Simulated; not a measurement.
# Rb2O2Ru, LDA: a self-consistent calculation at fixed positions

Program: an electronic-structure code (development build), plane waves with its own PAW datasets. The cell is a known structure type with other elements put in, at an estimated volume. It was generated, and needn't be a real material.

## Input

Lengths are in Å, energies in eV and positions fractional. Keys for the starting density, mixing and convergence are left out.

```yaml
crystal:
  lattice:
    - [0.0, 4.21868234, 0.0]
    - [4.21868234, 0.0, 0.0]
    - [2.10934167, 2.10934167, -6.65612109]
  atoms:
    - { symbol: Rb, position: [0.3451, 0.3451, 0.3098] }
    - { symbol: Rb, position: [0.6549, 0.6549, 0.6902] }
    - { symbol: O, position: [0.1273, 0.1273, 0.7454] }
    - { symbol: O, position: [0.8727, 0.8727, 0.2546] }
    - { symbol: Ru, position: [0.0, 0.0, 0.0] }
kpoints:
  mp_grid: { grid: [5, 5, 3], shift: [0.5, 0.5, 0.5] }
magnetization:
  spin_polarized: false
scf:
  occupations: { method: fermi_dirac }
  lower_state_search: "off"
hamiltonian:
  pseudopotentials: { kind: paw }
  xc: lda
basis:
  ecutwfc: 420
```

## Result

- Free energy: -13209.1625 eV per cell, -2641.8325 eV per atom (its zero depends on the PAW datasets)
- Energy extrapolated to zero smearing: -13209.1259 eV per cell
- Valence electrons: 46
- k-points at the start of the run: 24
- Spin: not polarised

Electrons near each atom are the smooth valence density's integral over a sphere (radii in Å: Rb 1.40, O 0.95, Ru 1.40). The spheres may overlap, only waves up to 11 Å⁻¹ are summed, and the values aren't ionic charges.

| Atom | Electrons |
|---|---|
| Rb 1 | 7.46 |
| Rb 2 | 7.46 |
| O 3 | 5.73 |
| O 4 | 5.73 |
| Ru 5 | 16.30 |

Long-wave Fourier components of the smooth valence density, as its integral over the cell times exp(-iG·r), in electrons:

| h k l | d, Å | Re | Im |
|---|---|---|---|
| 0 0 1 | 6.656 | 8.71 | 0.00 |
| 0 1 0 | 4.022 | 12.6 | 0.00 |
| 0 1 1 | 4.022 | 12.6 | 0.00 |
| 1 0 0 | 4.022 | 12.6 | 0.00 |
| 1 0 1 | 4.022 | 12.6 | 0.00 |
| 0 0 2 | 3.328 | -5.62 | 0.00 |
| 0 1 -1 | 3.058 | 11.4 | 0.00 |
| 1 0 -1 | 3.058 | 11.4 | 0.00 |
| 0 1 2 | 3.058 | 11.4 | 0.00 |
| 1 0 2 | 3.058 | 11.4 | 0.00 |
| 1 1 1 | 2.983 | 26.5 | 0.00 |
| 1 -1 0 | 2.983 | 26.5 | 0.00 |
| 1 1 0 | 2.722 | 5.48 | 0.00 |
| 1 1 2 | 2.722 | 5.48 | 0.00 |

This state isn't known to be the ground state.
